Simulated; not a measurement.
# ClF6P, PBE: a self-consistent calculation at fixed positions

Program: an electronic-structure code (development build), plane waves with its own PAW datasets. The cell is a known structure type with other elements put in, then strained and with its atoms displaced. It was generated, and needn't be a real material.

## Input

Lengths are in Å, energies in eV and positions fractional. Keys for the starting density, mixing and convergence are left out.

```yaml
crystal:
  lattice:
    - [-0.163939, 3.909638, 3.524478]
    - [3.828104, -0.182527, 3.543066]
    - [3.841226, 3.941348, -0.195649]
  atoms:
    - { symbol: Cl, position: [0.506928, 0.511175, 0.503234] }
    - { symbol: F, position: [0.802528, 0.210167, 0.197386] }
    - { symbol: F, position: [0.196232, 0.799954, 0.195217] }
    - { symbol: F, position: [0.214081, 0.797205, 0.792918] }
    - { symbol: F, position: [0.784508, 0.200316, 0.805206] }
    - { symbol: F, position: [0.194094, 0.204353, 0.792575] }
    - { symbol: F, position: [0.792892, 0.805058, 0.205487] }
    - { symbol: P, position: [0.013685, 0.991061, 0.992371] }
kpoints:
  mp_grid: { grid: [4, 4, 4], shift: [0.5, 0.5, 0.0] }
magnetization:
  spin_polarized: false
scf:
  occupations: { method: fermi_dirac }
  lower_state_search: "off"
hamiltonian:
  pseudopotentials: { kind: paw }
  xc: pbe
basis:
  ecutwfc: 420
```

## Result

- Free energy: -6679.5701 eV per cell, -834.9463 eV per atom (its zero depends on the PAW datasets)
- Energy extrapolated to zero smearing: -6679.4572 eV per cell
- Valence electrons: 54
- k-points at the start of the run: 32
- Spin: not polarised

Electrons near each atom are the smooth valence density's integral over a sphere (radii in Å: Cl 1.28, F 0.96, P 1.39). The spheres may overlap, only waves up to 11 Å⁻¹ are summed, and the values aren't ionic charges.

| Atom | Electrons |
|---|---|
| Cl 1 | 5.81 |
| F 2 | 6.80 |
| F 3 | 6.89 |
| F 4 | 6.89 |
| F 5 | 6.79 |
| F 6 | 6.99 |
| F 7 | 6.94 |
| P 8 | 13.24 |

Long-wave Fourier components of the smooth valence density, as its integral over the cell times exp(-iG·r), in electrons:

| h k l | d, Å | Re | Im |
|---|---|---|---|
| 0 0 1 | 4.540 | 9.19 | 0.33 |
| 0 1 0 | 4.500 | 8.98 | 0.23 |
| 1 0 0 | 4.476 | 8.50 | 0.21 |
| 1 1 1 | 4.230 | 9.54 | 0.75 |
| 1 0 1 | 4.009 | 21.2 | -0.65 |
| 0 1 1 | 3.911 | 20.6 | -0.55 |
| 1 1 0 | 3.624 | 20.3 | -0.83 |
| 1 -1 0 | 2.857 | -2.94 | 0.35 |
| 0 1 -1 | 2.769 | -2.28 | -0.39 |
| 1 1 2 | 2.745 | -2.48 | -0.47 |
| 1 0 -1 | 2.725 | -2.83 | 0.81 |
| 2 1 1 | 2.615 | -2.53 | -2.99 |
| 1 2 1 | 2.596 | -2.61 | 0.77 |
| 1 -1 1 | 2.445 | -4.17 | -0.36 |

This state isn't known to be the ground state.
